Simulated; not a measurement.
# Ge2BaAl2, a composed functional: a self-consistent calculation at fixed positions

Program: an electronic-structure code (development build), plane waves with its own PAW datasets. The cell matches entry 1532740 of the Crystallography Open Database, at 1.004 times its volume per atom.

## Input

Lengths are in Å, energies in eV and positions fractional. Keys for the starting density, mixing and convergence are left out.

```yaml
crystal:
  lattice:
    - [0.0, 4.191222, 0.0]
    - [4.191222, 0.0, 0.0]
    - [2.095611, 2.095611, -6.736551]
  atoms:
    - { symbol: Ge, position: [0.36237, 0.36237, 0.27526] }
    - { symbol: Ge, position: [0.63763, 0.63763, 0.72474] }
    - { symbol: Ba, position: [0.0, 0.0, 0.0] }
    - { symbol: Al, position: [0.75, 0.25, 0.5] }
    - { symbol: Al, position: [0.25, 0.75, 0.5] }
kpoints:
  mp_grid: { grid: [5, 5, 3], shift: [0.0, 0.0, 0.5] }
magnetization:
  spin_polarized: false
scf:
  occupations: { method: fermi_dirac }
  lower_state_search: "off"
hamiltonian:
  pseudopotentials: { kind: paw }
  xc: { exchange: r2scan, correlation: pbe }
basis:
  ecutwfc: 500
```

## Result

- Free energy: -15651.9610 eV per cell, -3130.3922 eV per atom (its zero depends on the PAW datasets)
- Energy extrapolated to zero smearing: -15651.9448 eV per cell
- Valence electrons: 44
- k-points at the start of the run: 24
- Spin: not polarised

Electrons near each atom are the smooth valence density's integral over a sphere (radii in Å: Ge 1.40, Ba 1.40, Al 1.40). The spheres may overlap, only waves up to 11 Å⁻¹ are summed, and the values aren't ionic charges.

| Atom | Electrons |
|---|---|
| Ge 1 | 13.19 |
| Ge 2 | 13.19 |
| Ba 3 | 7.31 |
| Al 4 | 2.16 |
| Al 5 | 2.16 |

Long-wave Fourier components of the smooth valence density, as its integral over the cell times exp(-iG·r), in electrons:

| h k l | d, Å | Re | Im |
|---|---|---|---|
| 0 0 1 | 6.737 | -0.68 | 0.00 |
| 0 1 0 | 4.002 | -9.51 | 0.00 |
| 0 1 1 | 4.002 | -9.51 | 0.00 |
| 1 0 0 | 4.002 | -9.51 | 0.00 |
| 1 0 1 | 4.002 | -9.51 | 0.00 |
| 0 0 2 | 3.368 | -14.2 | 0.00 |
| 0 1 2 | 3.064 | 20.4 | 0.00 |
| 0 1 -1 | 3.064 | 20.4 | 0.00 |
| 1 0 2 | 3.064 | 20.4 | 0.00 |
| 1 0 -1 | 3.064 | 20.4 | 0.00 |
| 1 1 1 | 2.964 | 21.8 | 0.00 |
| 1 -1 0 | 2.964 | 21.8 | 0.00 |
| 1 1 0 | 2.713 | 0.42 | 0.00 |
| 1 1 2 | 2.713 | 0.42 | 0.00 |

This state isn't known to be the ground state.
